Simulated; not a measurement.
# Cs2InAgI6, a composed functional: a self-consistent calculation at fixed positions

Program: an electronic-structure code (development build), plane waves with its own PAW datasets. The cell is a known structure type with other elements put in, at an estimated volume. It was generated, and needn't be a real material.

## Input

Lengths are in Å, energies in eV and positions fractional. Keys for the starting density, mixing and convergence are left out.

```yaml
crystal:
  lattice:
    - [0.0, 5.709084, 5.709084]
    - [5.709084, 0.0, 5.709084]
    - [5.709084, 5.709084, 0.0]
  atoms:
    - { symbol: Cs, position: [0.25, 0.25, 0.25] }
    - { symbol: Cs, position: [0.75, 0.75, 0.75] }
    - { symbol: In, position: [0.0, 0.0, 0.0] }
    - { symbol: Ag, position: [0.5, 0.5, 0.5] }
    - { symbol: I, position: [0.76021, 0.23979, 0.23979] }
    - { symbol: I, position: [0.23979, 0.76021, 0.23979] }
    - { symbol: I, position: [0.23979, 0.76021, 0.76021] }
    - { symbol: I, position: [0.76021, 0.23979, 0.76021] }
    - { symbol: I, position: [0.23979, 0.23979, 0.76021] }
    - { symbol: I, position: [0.76021, 0.76021, 0.23979] }
kpoints:
  mp_grid: { grid: [3, 3, 3], shift: [0.0, 0.0, 0.0] }
magnetization:
  spin_polarized: false
scf:
  occupations: { method: fermi_dirac, width: 0.0125 }
  lower_state_search: "off"
hamiltonian:
  pseudopotentials: { kind: paw }
  xc: { exchange: slater, correlation: pbe }
basis:
  ecutwfc: 420
```

## Result

- Free energy: -67468.5631 eV per cell, -6746.8563 eV per atom (its zero depends on the PAW datasets)
- Energy extrapolated to zero smearing: -67468.5617 eV per cell
- Valence electrons: 152
- k-points at the start of the run: 4
- Spin: not polarised

Electrons near each atom are the smooth valence density's integral over a sphere (radii in Å: Cs 1.40, In 1.40, Ag 1.40, I 1.40). The spheres may overlap, only waves up to 11 Å⁻¹ are summed, and the values aren't ionic charges.

| Atom | Electrons |
|---|---|
| Cs 1 | 6.64 |
| Cs 2 | 6.64 |
| In 3 | 11.65 |
| Ag 4 | 17.91 |
| I 5 | 15.09 |
| I 6 | 15.09 |
| I 7 | 15.09 |
| I 8 | 15.09 |
| I 9 | 15.09 |
| I 10 | 15.09 |

Long-wave Fourier components of the smooth valence density, as its integral over the cell times exp(-iG·r), in electrons:

| h k l | d, Å | Re | Im |
|---|---|---|---|
| 0 0 1 | 6.592 | -0.19 | 0.00 |
| 0 1 0 | 6.592 | -0.19 | 0.00 |
| 1 0 0 | 6.592 | -0.19 | 0.00 |
| 1 1 1 | 6.592 | -0.19 | 0.00 |
| 0 1 1 | 5.709 | 43.9 | 0.00 |
| 1 0 1 | 5.709 | 43.9 | 0.00 |
| 1 1 0 | 5.709 | 43.9 | 0.00 |
| 0 1 -1 | 4.037 | 8.87 | 0.00 |
| 1 0 -1 | 4.037 | 8.87 | 0.00 |
| 1 1 2 | 4.037 | 8.87 | 0.00 |
| 1 2 1 | 4.037 | 8.87 | 0.00 |
| 1 -1 0 | 4.037 | 8.87 | 0.00 |
| 2 1 1 | 4.037 | 8.87 | 0.00 |
| 0 1 2 | 3.443 | -6.84 | 0.00 |

This state isn't known to be the ground state.
